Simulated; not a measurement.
# SnPd2Sc, PBE: a self-consistent calculation at fixed positions

Program: an electronic-structure code (development build), plane waves with its own PAW datasets. The cell is disordered. It was generated, and needn't be a real material.

## Input

Lengths are in Å, energies in eV and positions fractional. Keys for the starting density, mixing and convergence are left out.

```yaml
crystal:
  lattice:
    - [4.583552, 0.115406, -2.773036]
    - [-0.136496, 3.692523, 0.565252]
    - [1.231677, 0.052982, 3.804813]
  atoms:
    - { symbol: Sn, position: [0.632677, 0.143545, 0.635564] }
    - { symbol: Pd, position: [0.169122, 0.113085, 0.307747] }
    - { symbol: Pd, position: [0.150593, 0.546493, 0.751351] }
    - { symbol: Sc, position: [0.782064, 0.601035, 0.133077] }
kpoints:
  mp_grid: { grid: [4, 5, 5], shift: [0.0, 0.0, 0.5] }
magnetization:
  spin_polarized: false
scf:
  occupations: { method: fermi_dirac }
  lower_state_search: "off"
hamiltonian:
  pseudopotentials: { kind: paw }
  xc: pbe
basis:
  ecutwfc: 420
```

## Result

- Free energy: -22105.9486 eV per cell, -5526.4871 eV per atom (its zero depends on the PAW datasets)
- Energy extrapolated to zero smearing: -22105.8969 eV per cell
- Valence electrons: 61
- k-points at the start of the run: 51
- Spin: not polarised

Electrons near each atom are the smooth valence density's integral over a sphere (radii in Å: Sn 1.40, Pd 1.40, Sc 1.40). The spheres may overlap, only waves up to 11 Å⁻¹ are summed, and the values aren't ionic charges.

| Atom | Electrons |
|---|---|
| Sn 1 | 12.48 |
| Pd 2 | 17.44 |
| Pd 3 | 17.33 |
| Sc 4 | 9.78 |

Long-wave Fourier components of the smooth valence density, as the integral over the cell of the density times exp(-iG·r), in electrons:

| h k l | d, Å | Re | Im |
|---|---|---|---|
| 1 0 0 | 5.208 | 10.7 | -8.91 |
| 0 0 1 | 3.861 | -6.12 | 2.65 |
| 0 1 0 | 3.692 | -2.68 | -8.02 |
| 1 0 -1 | 3.488 | 2.88 | 8.14 |
| 1 -1 0 | 3.096 | -3.97 | -3.33 |
| 1 1 0 | 2.934 | -9.35 | 3.35 |
| 0 1 1 | 2.860 | -12.3 | -2.35 |
| 1 0 1 | 2.820 | 2.32 | 0.22 |
| 1 -1 -1 | 2.758 | 16.5 | 23.7 |
| 2 0 0 | 2.604 | -14.4 | -23.3 |
| 0 1 -1 | 2.511 | -5.77 | 18.0 |
| 2 0 -1 | 2.418 | -8.98 | 3.75 |
| 1 1 -1 | 2.360 | 21.7 | -5.26 |
| 1 1 1 | 2.313 | -26.3 | -0.83 |

This state isn't known to be the ground state.
